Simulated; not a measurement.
# Cd, PBE: a self-consistent calculation at fixed positions

Program: an electronic-structure code (development build), plane waves with its own PAW datasets. The system is an isolated atom, molecule or cluster in a periodic box.

## Input

Lengths are in Å, energies in eV and positions fractional. Keys for the starting density, mixing and convergence are left out.

```yaml
crystal:
  lattice:
    - [6.615014, 0.0, 0.0]
    - [0.0, 7.722853, 0.0]
    - [0.0, 0.0, 9.325711]
  atoms:
    - { symbol: Cd, position: [0.408025, 0.368185, 0.904815] }
kpoints:
  mp_grid: { grid: [1, 1, 1], shift: [0.0, 0.0, 0.0] }
magnetization:
  spin_polarized: false
scf:
  occupations: { method: fermi_dirac }
  lower_state_search: "off"
hamiltonian:
  pseudopotentials: { kind: paw }
  xc: pbe
basis:
  ecutwfc: 420
```

## Result

- Free energy: -8253.7942 eV per cell, -8253.7942 eV per atom (its zero depends on the PAW datasets)
- Energy extrapolated to zero smearing: -8253.7942 eV per cell
- Valence electrons: 20
- k-points at the start of the run: 1
- Spin: not polarised

Electrons near each atom are the smooth valence density's integral over a sphere (radii in Å: Cd 1.40). The spheres may overlap, only waves up to 11 Å⁻¹ are summed, and the values aren't ionic charges.

| Atom | Electrons |
|---|---|
| Cd 1 | 18.59 |

Long-wave Fourier components of the smooth valence density, as its integral over the cell times exp(-iG·r), in electrons:

| h k l | d, Å | Re | Im |
|---|---|---|---|
| 0 0 1 | 9.326 | 15.7 | 10.7 |
| 0 1 0 | 7.723 | -12.6 | -13.7 |
| 1 0 0 | 6.615 | -15.2 | -9.92 |
| 0 1 1 | 5.948 | -2.56 | -17.6 |
| 0 1 -1 | 5.948 | -17.3 | -4.06 |
| 1 0 1 | 5.396 | -6.69 | -16.1 |
| 1 0 -1 | 5.396 | -17.4 | 0.35 |
| 1 1 0 | 5.024 | 2.80 | 16.8 |
| 1 -1 0 | 5.024 | 16.5 | -4.22 |
| 0 0 2 | 4.663 | 6.10 | 15.5 |
| 1 1 1 | 4.423 | -6.87 | 14.9 |
| 1 1 -1 | 4.423 | 11.3 | 11.8 |
| 1 -1 1 | 4.423 | 15.4 | 5.58 |
| 1 -1 -1 | 4.423 | 10.8 | -12.3 |

This state isn't known to be the ground state.
